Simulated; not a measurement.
# DyRh2Ge2, PBEsol: a self-consistent calculation at fixed positions

Program: an electronic-structure code (development build), plane waves with its own PAW datasets. The cell is a known structure type with other elements put in, at an estimated volume. It was generated, and needn't be a real material.

## Input

Lengths are in Å, energies in eV and positions fractional. Keys for the starting density, mixing and convergence are left out.

```yaml
crystal:
  lattice:
    - [0.0, 4.103906, 0.0]
    - [4.103906, 0.0, 0.0]
    - [2.051953, 2.051953, -5.120248]
  atoms:
    - { symbol: Dy, position: [0.0, 0.0, 0.0] }
    - { symbol: Rh, position: [0.75, 0.25, 0.5] }
    - { symbol: Rh, position: [0.25, 0.75, 0.5] }
    - { symbol: Ge, position: [0.3755, 0.3755, 0.249] }
    - { symbol: Ge, position: [0.6245, 0.6245, 0.751] }
kpoints:
  mp_grid: { grid: [5, 5, 4], shift: [0.5, 0.5, 0.0] }
magnetization:
  spin_polarized: false
scf:
  occupations: { method: fermi_dirac }
  lower_state_search: "off"
hamiltonian:
  pseudopotentials: { kind: paw }
  xc: pbesol
basis:
  ecutwfc: 420
```

## Result

- Free energy: -31682.0524 eV per cell, -6336.4105 eV per atom (its zero depends on the PAW datasets)
- Energy extrapolated to zero smearing: -31681.6475 eV per cell
- Valence electrons: 82
- k-points at the start of the run: 33
- Spin: not polarised

Electrons near each atom are the smooth valence density's integral over a sphere (radii in Å: Dy 1.40, Rh 1.40, Ge 1.40). The spheres may overlap, only waves up to 11 Å⁻¹ are summed, and the values aren't ionic charges.

| Atom | Electrons |
|---|---|
| Dy 1 | 17.94 |
| Rh 2 | 16.50 |
| Rh 3 | 16.50 |
| Ge 4 | 13.48 |
| Ge 5 | 13.48 |

Long-wave Fourier components of the smooth valence density, as its integral over the cell times exp(-iG·r), in electrons:

| h k l | d, Å | Re | Im |
|---|---|---|---|
| 0 0 1 | 5.120 | -12.0 | 0.00 |
| 0 1 0 | 3.809 | -0.79 | 0.00 |
| 0 1 1 | 3.809 | -0.79 | 0.00 |
| 1 0 0 | 3.809 | -0.79 | 0.00 |
| 1 0 1 | 3.809 | -0.79 | 0.00 |
| 1 1 1 | 2.902 | 10.5 | 0.00 |
| 1 -1 0 | 2.902 | 10.5 | 0.00 |
| 0 1 2 | 2.624 | 23.9 | 0.00 |
| 0 1 -1 | 2.624 | 23.9 | 0.00 |
| 1 0 2 | 2.624 | 23.9 | 0.00 |
| 1 0 -1 | 2.624 | 23.9 | 0.00 |
| 0 0 2 | 2.560 | 11.8 | 0.00 |
| 1 1 0 | 2.525 | 29.2 | 0.00 |
| 1 1 2 | 2.525 | 29.2 | 0.00 |

This state isn't known to be the ground state.
